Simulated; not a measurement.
# N2Bi2Ca5, r2SCAN: a self-consistent calculation at fixed positions

Program: an electronic-structure code (development build), plane waves with its own PAW datasets. The cell is a crystal's, with a point defect. It was generated, and needn't be a real material.

## Input

Lengths are in Å, energies in eV and positions fractional. Keys for the starting density, mixing and convergence are left out.

```yaml
crystal:
  lattice:
    - [4.640935, -0.049271, -4.942025]
    - [-0.017241, 4.660362, 0.03203]
    - [4.607785, 0.014789, 4.908875]
  atoms:
    - { symbol: "N", position: [0.025104, 0.486643, 0.499039] }
    - { symbol: "N", position: [0.493548, 0.521727, 0.014619] }
    - { symbol: Bi, position: [0.991941, 0.989443, 0.007148] }
    - { symbol: Bi, position: [0.489241, 0.007462, 0.488561] }
    - { symbol: Ca, position: [0.265054, 0.512294, 0.744775] }
    - { symbol: Ca, position: [0.764231, 0.525196, 0.265327] }
    - { symbol: Ca, position: [0.012159, 0.973514, 0.503001] }
    - { symbol: Ca, position: [0.243307, 0.465861, 0.236321] }
    - { symbol: Ca, position: [0.739792, 0.505126, 0.735029] }
kpoints:
  mp_grid: { grid: [3, 4, 3], shift: [0.0, 0.0, 0.0] }
magnetization:
  spin_polarized: false
scf:
  occupations: { method: tetrahedron }
  lower_state_search: "off"
hamiltonian:
  pseudopotentials: { kind: paw }
  xc: r2scan
basis:
  ecutwfc: 500
```

## Result

- Free energy: -34706.5207 eV per cell, -3856.2801 eV per atom (its zero depends on the PAW datasets)
- Valence electrons: 90
- k-points at the start of the run: 19
- Spin: not polarised

Electrons near each atom are the smooth valence density's integral over a sphere (radii in Å: N 1.02, Bi 1.40, Ca 1.40). The spheres may overlap, only waves up to 11 Å⁻¹ are summed, and the values aren't ionic charges.

| Atom | Electrons |
|---|---|
| N 1 | 4.88 |
| N 2 | 4.59 |
| Bi 3 | 13.03 |
| Bi 4 | 13.05 |
| Ca 5 | 8.65 |
| Ca 6 | 8.61 |
| Ca 7 | 8.66 |
| Ca 8 | 8.61 |
| Ca 9 | 8.47 |

Long-wave Fourier components of the smooth valence density, as its integral over the cell times exp(-iG·r), in electrons:

| h k l | d, Å | Re | Im |
|---|---|---|---|
| 1 0 0 | 6.766 | 8.26 | -1.87 |
| 0 0 1 | 6.719 | -9.71 | -1.84 |
| 1 0 -1 | 4.925 | 6.46 | 2.03 |
| 0 1 0 | 4.660 | -8.58 | 2.10 |
| 1 0 1 | 4.624 | 5.96 | -0.68 |
| 1 -1 0 | 3.864 | 8.89 | -1.17 |
| 0 1 1 | 3.836 | -6.58 | -0.14 |
| 0 1 -1 | 3.822 | -4.39 | 1.51 |
| 1 1 0 | 3.812 | 4.43 | 1.42 |
| 1 -1 -1 | 3.408 | 19.8 | 4.36 |
| 2 0 0 | 3.383 | 7.27 | 1.19 |
| 1 1 -1 | 3.363 | 19.3 | -2.84 |
| 0 0 2 | 3.360 | 7.43 | -1.83 |
| 1 -1 1 | 3.295 | 18.9 | 2.74 |

This state isn't known to be the ground state.
